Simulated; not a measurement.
# Hg, PBE: a self-consistent calculation at fixed positions

Program: an electronic-structure code (development build), plane waves with its own PAW datasets. The cell is a known structure type with other elements put in, then strained and with its atoms displaced. It was generated, and needn't be a real material.

## Input

Lengths are in Å, energies in eV and positions fractional. Keys for the starting density, mixing and convergence are left out.

```yaml
crystal:
  lattice:
    - [0.03485, 2.416158, 2.429658]
    - [2.333606, 0.076055, 2.388452]
    - [2.341357, 2.382704, 0.068304]
  atoms:
    - { symbol: Hg, position: [0.986096, 0.055921, 0.991395] }
kpoints:
  mp_grid: { grid: [7, 7, 7], shift: [0.5, 0.5, 0.5] }
magnetization:
  spin_polarized: false
scf:
  occupations: { method: fermi_dirac }
  lower_state_search: "off"
hamiltonian:
  pseudopotentials: { kind: paw }
  xc: pbe
basis:
  ecutwfc: 420
```

## Result

- Free energy: -13813.4233 eV per cell, -13813.4233 eV per atom (its zero depends on the PAW datasets)
- Energy extrapolated to zero smearing: -13813.4182 eV per cell
- Valence electrons: 20
- k-points at the start of the run: 172
- Spin: not polarised

Electrons near each atom are the smooth valence density's integral over a sphere (radii in Å: Hg 1.40). The spheres may overlap, only waves up to 11 Å⁻¹ are summed, and the values aren't ionic charges.

| Atom | Electrons |
|---|---|
| Hg 1 | 18.50 |

Long-wave Fourier components of the smooth valence density, as its integral over the cell times exp(-iG·r), in electrons:

| h k l | d, Å | Re | Im |
|---|---|---|---|
| 1 1 1 | 2.784 | 11.5 | -2.44 |
| 1 0 0 | 2.729 | 11.4 | 1.00 |
| 0 0 1 | 2.680 | 11.3 | 0.61 |
| 0 1 0 | 2.668 | 10.5 | -3.86 |
| 1 1 0 | 2.373 | 9.52 | -2.57 |
| 1 0 1 | 2.359 | 9.70 | 1.38 |
| 0 1 1 | 2.320 | 9.18 | -2.81 |
| 2 1 1 | 1.713 | 5.83 | -0.72 |
| 1 1 2 | 1.669 | 5.50 | -0.86 |
| 1 2 1 | 1.668 | 4.71 | -2.96 |
| 1 0 -1 | 1.650 | 5.42 | 0.18 |
| 1 -1 0 | 1.639 | 4.85 | 2.28 |
| 0 1 -1 | 1.636 | 4.90 | -2.10 |
| 2 2 1 | 1.452 | 3.51 | -1.80 |

This state isn't known to be the ground state.
